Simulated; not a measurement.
# Gd6Ge10, PBE: a self-consistent calculation at fixed positions

Program: an electronic-structure code (development build), plane waves with its own PAW datasets. The cell is disordered. It was generated, and needn't be a real material.

## Input

Lengths are in Å, energies in eV and positions fractional. Keys for the starting density, mixing and convergence are left out.

```yaml
crystal:
  lattice:
    - [7.447005, 1.260557, 0.34311]
    - [1.948787, 7.335607, 0.068347]
    - [-0.75984, -0.529157, 7.365256]
  atoms:
    - { symbol: Gd, position: [0.850445, 0.570823, 0.976477] }
    - { symbol: Gd, position: [0.213875, 0.477655, 0.389245] }
    - { symbol: Gd, position: [0.706339, 0.193698, 0.500751] }
    - { symbol: Gd, position: [0.506751, 0.163962, 0.080353] }
    - { symbol: Gd, position: [0.059832, 0.849072, 0.904608] }
    - { symbol: Gd, position: [0.469285, 0.65816, 0.679977] }
    - { symbol: Ge, position: [0.16539, 0.105051, 0.162542] }
    - { symbol: Ge, position: [0.864616, 0.555891, 0.580256] }
    - { symbol: Ge, position: [0.088809, 0.184644, 0.766365] }
    - { symbol: Ge, position: [0.549455, 0.60446, 0.298769] }
    - { symbol: Ge, position: [0.226633, 0.42951, 0.784895] }
    - { symbol: Ge, position: [0.441293, 0.813993, 0.051227] }
    - { symbol: Ge, position: [0.836244, 0.806323, 0.319057] }
    - { symbol: Ge, position: [0.888521, 0.366752, 0.289389] }
    - { symbol: Ge, position: [0.768343, 0.240983, 0.88369] }
    - { symbol: Ge, position: [0.203614, 0.871138, 0.38871] }
kpoints:
  mp_grid: { grid: [3, 3, 3], shift: [0.0, 0.5, 0.0] }
magnetization:
  spin_polarized: false
scf:
  occupations: { method: fermi_dirac }
  lower_state_search: "off"
hamiltonian:
  pseudopotentials: { kind: paw }
  xc: pbe
basis:
  ecutwfc: 420
```

## Result

- Free energy: -98904.0592 eV per cell, -6181.5037 eV per atom (its zero depends on the PAW datasets)
- Energy extrapolated to zero smearing: -98901.6673 eV per cell
- Valence electrons: 248
- k-points at the start of the run: 14
- Spin: not polarised

Electrons near each atom are the smooth valence density's integral over a sphere (radii in Å: Gd 1.40, Ge 1.40). The spheres may overlap, only waves up to 11 Å⁻¹ are summed, and the values aren't ionic charges.

| Atom | Electrons |
|---|---|
| Gd 1 | 16.00 |
| Gd 2 | 15.94 |
| Gd 3 | 15.87 |
| Gd 4 | 15.89 |
| Gd 5 | 15.94 |
| Gd 6 | 15.93 |
| Ge 7 | 13.17 |
| Ge 8 | 13.01 |
| Ge 9 | 12.95 |
| Ge 10 | 13.09 |
| Ge 11 | 12.99 |
| Ge 12 | 13.17 |
| Ge 13 | 12.82 |
| Ge 14 | 13.25 |
| Ge 15 | 13.07 |
| Ge 16 | 12.88 |

Long-wave Fourier components of the smooth valence density, as its integral over the cell times exp(-iG·r), in electrons:

| h k l | d, Å | Re | Im |
|---|---|---|---|
| 0 0 1 | 7.391 | 7.15 | -11.8 |
| 0 1 0 | 6.894 | -24.0 | 0.27 |
| 1 0 0 | 6.877 | 17.2 | 2.57 |
| 1 1 0 | 6.344 | 10.5 | -25.9 |
| 0 1 -1 | 5.210 | 17.1 | 6.83 |
| 1 0 -1 | 5.125 | -5.06 | -14.5 |
| 1 1 -1 | 5.047 | -8.10 | -20.4 |
| 1 0 1 | 4.948 | 1.65 | 5.42 |
| 0 1 1 | 4.887 | 32.2 | -16.1 |
| 1 1 1 | 4.610 | -15.7 | 0.78 |
| 1 -1 0 | 4.098 | -10.8 | -4.29 |
| 1 2 0 | 3.763 | 42.8 | 6.60 |
| 2 1 0 | 3.754 | -15.8 | -4.25 |
| 0 0 2 | 3.696 | -3.57 | 29.8 |

This state isn't known to be the ground state.
